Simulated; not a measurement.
# NaS, a composed functional: a self-consistent calculation at fixed positions

Program: an electronic-structure code (development build), plane waves with its own PAW datasets. The cell is a known structure type with other elements put in, then strained and with its atoms displaced. It was generated, and needn't be a real material.

## Input

Lengths are in Å, energies in eV and positions fractional. Keys for the starting density, mixing and convergence are left out.

```yaml
crystal:
  lattice:
    - [0.029171, 2.712716, 2.659816]
    - [2.802984, -0.020097, 2.709084]
    - [2.864245, 2.823245, -0.081358]
  atoms:
    - { symbol: Na, position: [0.986794, 0.034579, 0.975027] }
    - { symbol: S, position: [0.250809, 0.22455, 0.253242] }
kpoints:
  mp_grid: { grid: [6, 6, 6], shift: [0.0, 0.5, 0.0] }
magnetization:
  spin_polarized: false
scf:
  occupations: { method: cold, width: 0.019 }
  lower_state_search: "off"
hamiltonian:
  pseudopotentials: { kind: paw }
  xc: { exchange: r2scan, correlation: pbe }
basis:
  ecutwfc: 500
```

## Result

- Free energy: -2394.0183 eV per cell, -1197.0091 eV per atom (its zero depends on the PAW datasets)
- Energy extrapolated to zero smearing: -2394.0182 eV per cell
- Valence electrons: 15
- k-points at the start of the run: 108
- Spin: not polarised

Electrons near each atom are the smooth valence density's integral over a sphere (radii in Å: Na 1.40, S 1.32). The spheres may overlap, only waves up to 11 Å⁻¹ are summed, and the values aren't ionic charges.

| Atom | Electrons |
|---|---|
| Na 1 | 8.78 |
| S 2 | 5.21 |

Long-wave Fourier components of the smooth valence density, as its integral over the cell times exp(-iG·r), in electrons:

| h k l | d, Å | Re | Im |
|---|---|---|---|
| 0 0 1 | 3.300 | 6.75 | -1.96 |
| 0 1 0 | 3.206 | 7.14 | -4.40 |
| 1 1 1 | 3.171 | 6.40 | 3.03 |
| 1 0 0 | 3.129 | 6.71 | -2.28 |
| 0 1 1 | 2.818 | 4.21 | -0.72 |
| 1 0 1 | 2.775 | 4.03 | 1.59 |
| 1 1 0 | 2.723 | 4.21 | -1.18 |
| 1 1 2 | 2.009 | 6.00 | 1.05 |
| 0 1 -1 | 1.991 | 5.70 | -1.81 |
| 1 0 -1 | 1.968 | 5.94 | -0.40 |
| 1 2 1 | 1.948 | 5.82 | -0.80 |
| 1 -1 0 | 1.946 | 5.70 | 1.42 |
| 2 1 1 | 1.899 | 5.71 | 0.61 |
| 0 1 2 | 1.719 | 4.64 | 0.66 |

This state isn't known to be the ground state.
